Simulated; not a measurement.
# Rh5Dy, r2SCAN: a self-consistent calculation at fixed positions

Program: an electronic-structure code (development build), plane waves with its own PAW datasets. The cell is a known structure type with other elements put in, at an estimated volume. It was generated, and needn't be a real material.

## Input

Lengths are in Å, energies in eV and positions fractional. Keys for the starting density, mixing and convergence are left out.

```yaml
crystal:
  lattice:
    - [5.168821, 0.0, 0.0]
    - [-2.584411, 4.476334, 0.0]
    - [0.0, 0.0, 4.22942]
  atoms:
    - { symbol: Rh, position: [0.5, 0.0, 0.5] }
    - { symbol: Rh, position: [0.5, 0.5, 0.5] }
    - { symbol: Rh, position: [0.0, 0.5, 0.5] }
    - { symbol: Rh, position: [0.3333, 0.6667, 0.0] }
    - { symbol: Rh, position: [0.6666, 0.3333, 0.0] }
    - { symbol: Dy, position: [0.0, 0.0, 0.0] }
kpoints:
  mp_grid: { grid: [4, 4, 4], shift: [0.0, 0.0, 0.5] }
magnetization:
  spin_polarized: false
scf:
  occupations: { method: fermi_dirac }
  lower_state_search: standard
hamiltonian:
  pseudopotentials: { kind: paw }
  xc: r2scan
basis:
  ecutwfc: 500
```

## Result

- Free energy: -42691.5442 eV per cell, -7115.2574 eV per atom (its zero depends on the PAW datasets)
- Energy extrapolated to zero smearing: -42691.3446 eV per cell
- Valence electrons: 105
- k-points at the start of the run: 32 (the crystal's symmetry wasn't imposed)
- Spin: not polarised

Electrons near each atom are the smooth valence density's integral over a sphere (radii in Å: Rh 1.40, Dy 1.40). The spheres may overlap, only waves up to 11 Å⁻¹ are summed, and the values aren't ionic charges.

| Atom | Electrons |
|---|---|
| Rh 1 | 16.54 |
| Rh 2 | 16.54 |
| Rh 3 | 16.54 |
| Rh 4 | 16.51 |
| Rh 5 | 16.51 |
| Dy 6 | 17.80 |

Long-wave Fourier components of the smooth valence density, as its integral over the cell times exp(-iG·r), in electrons:

| h k l | d, Å | Re | Im |
|---|---|---|---|
| 0 1 0 | 4.476 | -11.6 | 0.00 |
| 1 -1 0 | 4.476 | -11.6 | 0.00 |
| 1 0 0 | 4.476 | -11.6 | 0.00 |
| 0 0 1 | 4.229 | 2.12 | 0.00 |
| 0 1 1 | 3.074 | 12.8 | 0.00 |
| 0 1 -1 | 3.074 | 12.7 | 0.00 |
| 1 -1 1 | 3.074 | 12.7 | 0.00 |
| 1 -1 -1 | 3.074 | 12.7 | 0.00 |
| 1 0 1 | 3.074 | 12.7 | 0.00 |
| 1 0 -1 | 3.074 | 12.7 | 0.00 |
| 1 -2 0 | 2.584 | 20.3 | 0.01 |
| 1 1 0 | 2.584 | 20.3 | 0.01 |
| 2 -1 0 | 2.584 | 20.3 | 0.01 |
| 0 2 0 | 2.238 | 25.4 | 0.00 |

This state isn't known to be the ground state.
